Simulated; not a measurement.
# CoLi7Cl8, PBE +U: a self-consistent calculation at fixed positions

Program: an electronic-structure code (development build), plane waves with its own PAW datasets. The cell is a crystal's, with a point defect. It was generated, and needn't be a real material.

## Input

Lengths are in Å, energies in eV and positions fractional. Keys for the starting density, mixing and convergence are left out.

```yaml
crystal:
  lattice:
    - [0.0, 5.14792541, 5.14792541]
    - [5.14792541, 0.0, 5.14792541]
    - [5.14792541, 5.14792541, 0.0]
  atoms:
    - { symbol: Co, position: [0.0, 0.0, 0.0], spin: 4.0 }
    - { symbol: Li, position: [0.0, 0.0, 0.5] }
    - { symbol: Li, position: [0.0, 0.5, 0.0] }
    - { symbol: Li, position: [0.0, 0.5, 0.5] }
    - { symbol: Li, position: [0.5, 0.0, 0.0] }
    - { symbol: Li, position: [0.5, 0.0, 0.5] }
    - { symbol: Li, position: [0.5, 0.5, 0.0] }
    - { symbol: Li, position: [0.5, 0.5, 0.5] }
    - { symbol: Cl, position: [0.25, 0.25, 0.25] }
    - { symbol: Cl, position: [0.261427201, 0.261427201, 0.738572799] }
    - { symbol: Cl, position: [0.261427201, 0.738572799, 0.261427201] }
    - { symbol: Cl, position: [0.261427201, 0.738572799, 0.738572799] }
    - { symbol: Cl, position: [0.738572799, 0.261427201, 0.261427201] }
    - { symbol: Cl, position: [0.738572799, 0.261427201, 0.738572799] }
    - { symbol: Cl, position: [0.738572799, 0.738572799, 0.261427201] }
    - { symbol: Cl, position: [0.75, 0.75, 0.75] }
kpoints:
  mp_grid: { grid: [3, 3, 3], shift: [0.0, 0.0, 0.0] }
magnetization:
  spin_polarized: true
scf:
  occupations: { method: fermi_dirac }
hamiltonian:
  pseudopotentials: { kind: paw }
  xc: pbe
  hubbard:
    projectors: all-electron-ortho-atomic
    sites: [{ species: Co, l: d, u_eff: 4.26 }]
basis:
  ecutwfc: 420
total_charge: 2
```

## Result

- Free energy: -15226.1582 eV per cell, -951.6349 eV per atom (its zero depends on the PAW datasets)
- Energy extrapolated to zero smearing: -15226.0247 eV per cell
- Valence electrons: 92
- k-points at the start of the run: 14 (the crystal's symmetry wasn't imposed)
- Spin: collinear
- Total spin moment of the cell: about 2.8 μB

Electrons near each atom are the smooth valence density's integral over a sphere (radii in Å: Co 1.39, Li 1.40, Cl 1.28). The spheres may overlap, only waves up to 11 Å⁻¹ are summed, and the values aren't ionic charges. The spin moments are the program's own, from other spheres that don't overlap.

| Atom | Electrons | Spin moment, μB |
|---|---|---|
| Co 1 | 15.50 | 2.79 |
| Li 2 | 2.58 | 0.00 |
| Li 3 | 2.58 | 0.00 |
| Li 4 | 2.58 | 0.00 |
| Li 5 | 2.58 | 0.00 |
| Li 6 | 2.58 | 0.00 |
| Li 7 | 2.58 | 0.00 |
| Li 8 | 2.81 | 0.01 |
| Cl 9 | 6.15 | -0.02 |
| Cl 10 | 6.17 | 0.00 |
| Cl 11 | 6.17 | 0.00 |
| Cl 12 | 6.17 | 0.00 |
| Cl 13 | 6.17 | 0.00 |
| Cl 14 | 6.17 | 0.00 |
| Cl 15 | 6.17 | 0.00 |
| Cl 16 | 6.15 | -0.02 |

Eigenvalues of the Hubbard occupation matrices (spin up; spin down):

- Co 1 3d: 1.00 1.00 1.00 1.00 1.00; 0.02 0.09 0.09 1.00 1.00

Long-wave Fourier components of the smooth valence density, as its integral over the cell times exp(-iG·r), in electrons:

| h k l | d, Å | Re | Im |
|---|---|---|---|
| 0 0 1 | 5.944 | 10.3 | 0.00 |
| 0 1 0 | 5.944 | 10.3 | 0.00 |
| 1 0 0 | 5.944 | 10.3 | 0.00 |
| 1 1 1 | 5.944 | 10.3 | 0.00 |
| 0 1 1 | 5.148 | 12.5 | 0.00 |
| 1 0 1 | 5.148 | 12.5 | 0.00 |
| 1 1 0 | 5.148 | 12.5 | 0.00 |
| 1 2 1 | 3.640 | 11.5 | 0.00 |
| 2 1 1 | 3.640 | 11.5 | 0.00 |
| 0 1 -1 | 3.640 | 11.5 | 0.00 |
| 1 0 -1 | 3.640 | 11.5 | 0.00 |
| 1 1 2 | 3.640 | 11.5 | 0.00 |
| 1 -1 0 | 3.640 | 11.5 | 0.00 |
| 1 2 2 | 3.104 | 11.2 | 0.00 |

This state isn't known to be the ground state.
